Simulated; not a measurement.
# Mo2Si4, a composed functional: a self-consistent calculation at fixed positions

Program: an electronic-structure code (development build), plane waves with its own PAW datasets. The cell is strained, with displaced atoms. It was generated, and needn't be a real material.

## Input

Lengths are in Å, energies in eV and positions fractional. Keys for the starting density, mixing and convergence are left out.

```yaml
crystal:
  lattice:
    - [-1.653826, 1.652014, 4.057134]
    - [3.306, 0.00113, -0.001132]
    - [0.002261, 6.606637, 0.001498]
  atoms:
    - { symbol: Mo, position: [0.979552, 0.989563, 0.016213] }
    - { symbol: Mo, position: [0.882554, 0.912055, 0.508925] }
    - { symbol: Si, position: [0.719824, 0.400711, 0.819112] }
    - { symbol: Si, position: [0.672213, 0.292863, 0.363596] }
    - { symbol: Si, position: [0.343845, 0.727883, 0.643962] }
    - { symbol: Si, position: [0.347057, 0.648042, 0.155221] }
kpoints:
  mp_grid: { grid: [5, 6, 3], shift: [0.0, 0.5, 0.5] }
magnetization:
  spin_polarized: false
scf:
  occupations: { method: fermi_dirac }
  lower_state_search: "off"
hamiltonian:
  pseudopotentials: { kind: paw }
  xc: { exchange: r2scan, correlation: pbesol }
basis:
  ecutwfc: 500
```

## Result

- Free energy: -12513.2890 eV per cell, -2085.5482 eV per atom (its zero depends on the PAW datasets)
- Energy extrapolated to zero smearing: -12513.2774 eV per cell
- Valence electrons: 44
- k-points at the start of the run: 45
- Spin: not polarised

Electrons near each atom are the smooth valence density's integral over a sphere (radii in Å: Mo 1.40, Si 1.40). The spheres may overlap, only waves up to 11 Å⁻¹ are summed, and the values aren't ionic charges.

| Atom | Electrons |
|---|---|
| Mo 1 | 12.72 |
| Mo 2 | 13.32 |
| Si 3 | 3.71 |
| Si 4 | 4.11 |
| Si 5 | 3.83 |
| Si 6 | 3.38 |

Long-wave Fourier components of the smooth valence density, as its integral over the cell times exp(-iG·r), in electrons:

| h k l | d, Å | Re | Im |
|---|---|---|---|
| 0 0 1 | 6.118 | -0.90 | -0.23 |
| 1 0 1 | 4.186 | 2.29 | -6.05 |
| 1 0 0 | 4.056 | 13.6 | 8.60 |
| 1 -1 0 | 3.062 | 13.2 | 2.00 |
| 0 1 0 | 3.061 | 12.6 | 5.06 |
| 1 0 2 | 3.060 | 11.3 | 4.37 |
| 0 0 2 | 3.059 | 14.1 | -2.69 |
| 1 0 -1 | 2.912 | 2.57 | -4.08 |
| 0 1 1 | 2.909 | 0.04 | -3.87 |
| 1 -1 1 | 2.908 | 1.16 | -1.23 |
| 1 -1 -1 | 2.595 | 0.06 | -0.33 |
| 0 1 -1 | 2.593 | 1.04 | -2.44 |
| 0 1 2 | 2.337 | 12.0 | 1.53 |
| 1 -1 2 | 2.336 | 12.3 | -0.35 |

This state isn't known to be the ground state.
